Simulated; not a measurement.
# I6Cs2Ge2, PBEsol: a self-consistent calculation at fixed positions

Program: an electronic-structure code (development build), plane waves with its own PAW datasets. The cell is a slab in vacuum. It was generated, and needn't be a real material.

## Input

Lengths are in Å, energies in eV and positions fractional. Keys for the starting density, mixing and convergence are left out.

```yaml
crystal:
  lattice:
    - [5.948051, 0.0, 0.0]
    - [0.125198, 5.938475, 0.0]
    - [0.0, 0.0, 27.02769117]
  atoms:
    - { symbol: I, position: [0.473972, 0.044066, 0.44314419] }
    - { symbol: I, position: [0.524266, 0.055034, 0.64945333] }
    - { symbol: I, position: [0.517373, 0.553783, 0.31449227] }
    - { symbol: I, position: [0.516481, 0.584476, 0.54331856] }
    - { symbol: I, position: [0.974057, 0.525793, 0.4438548] }
    - { symbol: I, position: [0.067444, 0.577409, 0.65417366] }
    - { symbol: Cs, position: [0.98318, 0.039461, 0.32461378] }
    - { symbol: Cs, position: [0.984944, 0.073019, 0.55798006] }
    - { symbol: Ge, position: [0.571813, 0.540417, 0.45228208] }
    - { symbol: Ge, position: [0.563775, 0.594201, 0.68550773] }
kpoints:
  mp_grid: { grid: [3, 3, 1], shift: [0.0, 0.0, 0.0] }
magnetization:
  spin_polarized: false
scf:
  occupations: { method: fermi_dirac }
  lower_state_search: "off"
hamiltonian:
  pseudopotentials: { kind: paw }
  xc: pbesol
efield:
  axis: 3
  dipole_correction: true
basis:
  ecutwfc: 420
```

## Result

- Free energy: -64278.1902 eV per cell, -6427.8190 eV per atom (its zero depends on the PAW datasets)
- Energy extrapolated to zero smearing: -64278.1427 eV per cell
- Valence electrons: 148
- k-points at the start of the run: 5
- Spin: not polarised

Electrons near each atom are the smooth valence density's integral over a sphere (radii in Å: I 1.40, Cs 1.40, Ge 1.40). The spheres may overlap, only waves up to 11 Å⁻¹ are summed, and the values aren't ionic charges.

| Atom | Electrons |
|---|---|
| I 1 | 15.07 |
| I 2 | 15.05 |
| I 3 | 15.07 |
| I 4 | 15.15 |
| I 5 | 15.17 |
| I 6 | 15.05 |
| Cs 7 | 6.66 |
| Cs 8 | 6.67 |
| Ge 9 | 12.87 |
| Ge 10 | 12.30 |

Long-wave Fourier components of the smooth valence density, as its integral over the cell times exp(-iG·r), in electrons:

| h k l | d, Å | Re | Im |
|---|---|---|---|
| 0 0 1 | 27.028 | -105 | 8.72 |
| 0 0 2 | 13.514 | 20.0 | -7.16 |
| 0 0 3 | 9.009 | 27.5 | -8.73 |
| 0 0 4 | 6.757 | -10.2 | 31.1 |
| 1 0 0 | 5.947 | -40.1 | 10.8 |
| 0 1 0 | 5.939 | -36.2 | 18.0 |
| 1 0 1 | 5.808 | 28.7 | -9.15 |
| 1 0 -1 | 5.808 | 25.1 | -6.54 |
| 0 1 1 | 5.800 | 18.9 | -9.94 |
| 0 1 -1 | 5.800 | 29.6 | -11.4 |
| 1 0 2 | 5.443 | -6.49 | 3.60 |
| 1 0 -2 | 5.443 | 0.45 | 2.05 |
| 0 1 2 | 5.437 | 2.34 | -5.39 |
| 0 1 -2 | 5.437 | -8.66 | 0.41 |

This state isn't known to be the ground state.
